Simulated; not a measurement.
# Ta2N6Cu2, r2SCAN with spin-orbit coupling: a self-consistent calculation at fixed positions

Program: an electronic-structure code (development build), plane waves with its own PAW datasets. The cell is a known structure type with other elements put in, at an estimated volume. It was generated, and needn't be a real material.

## Input

Lengths are in Å, energies in eV and positions fractional. Keys for the starting density, mixing and convergence are left out.

```yaml
crystal:
  lattice:
    - [5.233838, 0.0, 0.0]
    - [-2.616919, 4.532641, 0.0]
    - [0.0, -3.021758, 4.328603]
  atoms:
    - { symbol: Ta, position: [0.0, 0.0, 0.0] }
    - { symbol: Ta, position: [0.5, 0.0, 0.5] }
    - { symbol: "N", position: [0.8108, 0.5117, 0.753] }
    - { symbol: "N", position: [0.2413, 0.0521, 0.753] }
    - { symbol: "N", position: [0.7009, 0.9422, 0.753] }
    - { symbol: "N", position: [0.7413, 0.9422, 0.253] }
    - { symbol: "N", position: [0.2009, 0.5117, 0.253] }
    - { symbol: "N", position: [0.3108, 0.0521, 0.253] }
    - { symbol: Cu, position: [0.2492, 0.4984, 0.7476] }
    - { symbol: Cu, position: [0.7492, 0.4984, 0.2476] }
kpoints:
  mp_grid: { grid: [4, 5, 4], shift: [0.5, 0.5, 0.5] }
magnetization:
  noncollinear: true
  spin_orbit: true
scf:
  occupations: { method: fermi_dirac }
hamiltonian:
  pseudopotentials: { kind: paw_fr }
  xc: r2scan
basis:
  ecutwfc: 500
```

## Result

- Free energy: -35398.4386 eV per cell, -3539.8439 eV per atom (its zero depends on the PAW datasets)
- Energy extrapolated to zero smearing: -35398.2944 eV per cell
- Valence electrons: 94
- k-points at the start of the run: 40
- Spin: spinor wavefunctions, with every site's spin moment under 0.01 μB

Electrons near each atom are the smooth valence density's integral over a sphere (radii in Å: Ta 1.40, N 1.02, Cu 1.40). The spheres may overlap, only waves up to 11 Å⁻¹ are summed, and the values aren't ionic charges.

| Atom | Electrons |
|---|---|
| Ta 1 | 13.34 |
| Ta 2 | 13.34 |
| N 3 | 5.08 |
| N 4 | 5.08 |
| N 5 | 5.08 |
| N 6 | 5.08 |
| N 7 | 5.08 |
| N 8 | 5.08 |
| Cu 9 | 18.14 |
| Cu 10 | 18.14 |

Long-wave Fourier components of the smooth valence density, as its integral over the cell times exp(-iG·r), in electrons:

| h k l | d, Å | Re | Im |
|---|---|---|---|
| 0 1 0 | 3.717 | -8.30 | 0.54 |
| 1 0 -1 | 3.717 | -8.30 | -0.54 |
| 1 -1 1 | 3.717 | -8.30 | 0.54 |
| 1 0 1 | 2.639 | 33.2 | 1.45 |
| 0 1 -2 | 2.639 | 33.2 | -1.45 |
| 1 -1 -1 | 2.639 | 33.2 | -1.45 |
| 1 1 -1 | 2.617 | 31.6 | 0.00 |
| 1 -2 1 | 2.617 | 31.6 | 0.00 |
| 2 -1 0 | 2.617 | 31.6 | 0.00 |
| 1 1 0 | 2.240 | -6.57 | 0.13 |
| 1 -2 2 | 2.240 | -6.57 | 0.13 |
| 2 -1 1 | 2.240 | 6.57 | -0.12 |
| 1 1 -2 | 2.240 | 6.57 | 0.13 |
| 1 -2 0 | 2.240 | 6.57 | 0.13 |

A later search on this cell and these settings reached a lower state, so the state above isn't the ground state.
